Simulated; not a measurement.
# I2La2Sb4, r2SCAN: a self-consistent calculation at fixed positions

Program: an electronic-structure code (development build), plane waves with its own PAW datasets. The cell is a known structure type with other elements put in, at an estimated volume. It was generated, and needn't be a real material.

## Input

Lengths are in Å, energies in eV and positions fractional. Keys for the starting density, mixing and convergence are left out.

```yaml
crystal:
  lattice:
    - [4.627027, 0.0, 0.0]
    - [0.0, 4.627027, 0.0]
    - [0.0, 0.0, 11.450272]
  atoms:
    - { symbol: I, position: [0.75, 0.25, 0.0] }
    - { symbol: I, position: [0.25, 0.75, 0.0] }
    - { symbol: La, position: [0.25, 0.25, 0.7651] }
    - { symbol: La, position: [0.75, 0.75, 0.2349] }
    - { symbol: Sb, position: [0.25, 0.25, 0.322] }
    - { symbol: Sb, position: [0.75, 0.75, 0.678] }
    - { symbol: Sb, position: [0.75, 0.25, 0.5] }
    - { symbol: Sb, position: [0.25, 0.75, 0.5] }
kpoints:
  mp_grid: { grid: [4, 4, 2], shift: [0.0, 0.0, 0.0] }
magnetization:
  spin_polarized: false
scf:
  occupations: { method: fermi_dirac }
  lower_state_search: "off"
hamiltonian:
  pseudopotentials: { kind: paw }
  xc: r2scan
basis:
  ecutwfc: 500
```

## Result

- Free energy: -53585.8947 eV per cell, -6698.2368 eV per atom (its zero depends on the PAW datasets)
- Energy extrapolated to zero smearing: -53585.8335 eV per cell
- Valence electrons: 116
- k-points at the start of the run: 12
- Spin: not polarised

Electrons near each atom are the smooth valence density's integral over a sphere (radii in Å: I 1.40, La 1.40, Sb 1.40). The spheres may overlap, only waves up to 11 Å⁻¹ are summed, and the values aren't ionic charges.

| Atom | Electrons |
|---|---|
| I 1 | 15.16 |
| I 2 | 15.16 |
| La 3 | 8.11 |
| La 4 | 8.11 |
| Sb 5 | 13.17 |
| Sb 6 | 13.17 |
| Sb 7 | 13.05 |
| Sb 8 | 13.05 |

Long-wave Fourier components of the smooth valence density, as its integral over the cell times exp(-iG·r), in electrons:

| h k l | d, Å | Re | Im |
|---|---|---|---|
| 0 0 1 | 11.450 | -6.69 | 0.00 |
| 0 0 2 | 5.725 | 23.0 | 0.00 |
| 0 1 1 | 4.290 | -7.91 | 0.00 |
| 0 1 -1 | 4.290 | 7.91 | 0.00 |
| 1 0 1 | 4.290 | -7.91 | 0.00 |
| 1 0 -1 | 4.290 | 7.91 | 0.00 |
| 0 0 3 | 3.817 | 20.9 | 0.00 |
| 0 1 2 | 3.599 | 17.9 | 0.00 |
| 0 1 -2 | 3.599 | -17.9 | 0.00 |
| 1 0 2 | 3.599 | 17.9 | 0.00 |
| 1 0 -2 | 3.599 | -17.9 | 0.00 |
| 1 1 0 | 3.272 | 12.7 | 0.00 |
| 1 -1 0 | 3.272 | -12.7 | 0.00 |
| 1 1 1 | 3.146 | 9.92 | 0.00 |

This state isn't known to be the ground state.
